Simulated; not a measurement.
# Fe2B2O6, r2SCAN: a self-consistent calculation at fixed positions

Program: an electronic-structure code (development build), plane waves with its own PAW datasets. The cell is strained, with displaced atoms. It was generated, and needn't be a real material.

## Input

Lengths are in Å, energies in eV and positions fractional. Keys for the starting density, mixing and convergence are left out.

```yaml
crystal:
  lattice:
    - [4.570301, 0.136187, -0.075758]
    - [-2.167209, 4.029407, 0.142903]
    - [-0.157715, -2.605062, 4.55539]
  atoms:
    - { symbol: Fe, position: [0.02775, 0.031443, 0.034361] }
    - { symbol: Fe, position: [0.495881, 0.969396, 0.479065] }
    - { symbol: B, position: [0.254379, 0.465744, 0.755727] }
    - { symbol: B, position: [0.759047, 0.505589, 0.254196] }
    - { symbol: O, position: [0.555004, 0.497325, 0.74694] }
    - { symbol: O, position: [0.265898, 0.789308, 0.755939] }
    - { symbol: O, position: [0.958062, 0.186229, 0.755208] }
    - { symbol: O, position: [0.468274, 0.559872, 0.284925] }
    - { symbol: O, position: [0.775297, 0.157134, 0.235675] }
    - { symbol: O, position: [0.067453, 0.827239, 0.258197] }
kpoints:
  mp_grid: { grid: [5, 5, 4], shift: [0.5, 0.5, 0.5] }
magnetization:
  spin_polarized: false
scf:
  occupations: { method: fermi_dirac }
  lower_state_search: "off"
hamiltonian:
  pseudopotentials: { kind: paw }
  xc: r2scan
basis:
  ecutwfc: 500
```

## Result

- Free energy: -12696.1434 eV per cell, -1269.6143 eV per atom (its zero depends on the PAW datasets)
- Energy extrapolated to zero smearing: -12696.0183 eV per cell
- Valence electrons: 74
- k-points at the start of the run: 50
- Spin: not polarised

Electrons near each atom are the smooth valence density's integral over a sphere (radii in Å: Fe 1.40, B 1.15, O 0.95). The spheres may overlap, only waves up to 11 Å⁻¹ are summed, and the values aren't ionic charges.

| Atom | Electrons |
|---|---|
| Fe 1 | 16.68 |
| Fe 2 | 16.72 |
| B 3 | 5.20 |
| B 4 | 3.75 |
| O 5 | 5.90 |
| O 6 | 5.79 |
| O 7 | 5.90 |
| O 8 | 5.92 |
| O 9 | 5.81 |
| O 10 | 5.87 |

Long-wave Fourier components of the smooth valence density, as the integral over the cell of the density times exp(-iG·r), in electrons:

| h k l | d, Å | Re | Im |
|---|---|---|---|
| 0 0 1 | 4.619 | -0.86 | -4.28 |
| 1 0 0 | 3.917 | -0.08 | -2.71 |
| 0 1 -1 | 3.864 | -0.94 | 0.90 |
| 1 -1 0 | 3.798 | 1.75 | 5.97 |
| 0 1 0 | 3.607 | 19.9 | 1.91 |
| 1 0 -1 | 3.529 | 18.9 | 0.77 |
| 1 -1 1 | 3.310 | 18.2 | -2.41 |
| 1 -1 -1 | 2.662 | 21.9 | -0.41 |
| 1 0 1 | 2.637 | 25.8 | -2.77 |
| 0 1 -2 | 2.574 | 24.4 | 1.68 |
| 1 1 -1 | 2.404 | 11.6 | -0.01 |
| 0 1 1 | 2.354 | 2.33 | -9.54 |
| 0 0 2 | 2.309 | -4.80 | 0.21 |
| 1 0 -2 | 2.299 | -1.75 | 5.75 |

This state isn't known to be the ground state. Spin polarisation was switched off, and a magnetic state may lie much lower.
